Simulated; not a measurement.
# CaMgC2F6, a composed functional: a self-consistent calculation at fixed positions

Program: an electronic-structure code (development build), plane waves with its own PAW datasets. The cell is a known structure type with other elements put in, then strained and with its atoms displaced. It was generated, and needn't be a real material.

## Input

Lengths are in Å, energies in eV and positions fractional. Keys for the starting density, mixing and convergence are left out.

```yaml
crystal:
  lattice:
    - [2.526579, 4.370474, -0.005293]
    - [-2.531163, 4.37312, -0.003981]
    - [5.7e-05, -2.920536, 5.671894]
  atoms:
    - { symbol: Ca, position: [0.000628, 0.015853, 0.019907] }
    - { symbol: Mg, position: [0.486006, 0.484073, 0.463508] }
    - { symbol: C, position: [0.23949, 0.223191, 0.708652] }
    - { symbol: C, position: [0.768817, 0.763734, 0.263172] }
    - { symbol: F, position: [0.513061, 0.960232, 0.745896] }
    - { symbol: F, position: [0.268093, 0.497173, 0.725791] }
    - { symbol: F, position: [0.967172, 0.274453, 0.712208] }
    - { symbol: F, position: [0.532545, 0.035563, 0.287901] }
    - { symbol: F, position: [0.715521, 0.532827, 0.284198] }
    - { symbol: F, position: [0.04636, 0.728169, 0.256893] }
kpoints:
  mp_grid: { grid: [4, 4, 3], shift: [0.0, 0.5, 0.5] }
magnetization:
  spin_polarized: false
scf:
  occupations: { method: fermi_dirac }
  lower_state_search: "off"
hamiltonian:
  pseudopotentials: { kind: paw }
  xc: { exchange: { rpbe: 0.33, b88: 0.67 }, correlation: lda }
basis:
  ecutwfc: 420
```

## Result

- Free energy: -9196.0739 eV per cell, -919.6074 eV per atom (its zero depends on the PAW datasets)
- Energy extrapolated to zero smearing: -9196.0363 eV per cell
- Valence electrons: 70
- k-points at the start of the run: 24
- Spin: not polarised

Electrons near each atom are the smooth valence density's integral over a sphere (radii in Å: Ca 1.40, Mg 1.40, C 1.06, F 0.96). The spheres may overlap, only waves up to 11 Å⁻¹ are summed, and the values aren't ionic charges.

| Atom | Electrons |
|---|---|
| Ca 1 | 8.40 |
| Mg 2 | 9.09 |
| C 3 | 5.49 |
| C 4 | 5.66 |
| F 5 | 6.88 |
| F 6 | 6.84 |
| F 7 | 6.99 |
| F 8 | 6.99 |
| F 9 | 6.90 |
| F 10 | 6.94 |

Long-wave Fourier components of the smooth valence density, as its integral over the cell times exp(-iG·r), in electrons:

| h k l | d, Å | Re | Im |
|---|---|---|---|
| 0 0 1 | 5.669 | -7.47 | -2.99 |
| 0 1 0 | 4.241 | -2.24 | -0.12 |
| 1 0 0 | 4.237 | -2.69 | 0.32 |
| 1 1 -1 | 4.236 | -3.40 | 2.24 |
| 0 1 -1 | 3.895 | -0.49 | 0.86 |
| 1 0 -1 | 3.893 | -0.30 | -0.55 |
| 1 1 0 | 3.885 | -0.67 | 1.92 |
| 1 1 -2 | 3.051 | 24.7 | -1.69 |
| 0 1 1 | 3.050 | 26.1 | 2.73 |
| 1 0 1 | 3.047 | 25.1 | 1.49 |
| 0 0 2 | 2.834 | -21.1 | 1.73 |
| 1 0 -2 | 2.688 | 4.74 | 7.05 |
| 0 1 -2 | 2.687 | 3.61 | -0.45 |
| 1 1 1 | 2.682 | 4.04 | -3.47 |

This state isn't known to be the ground state.
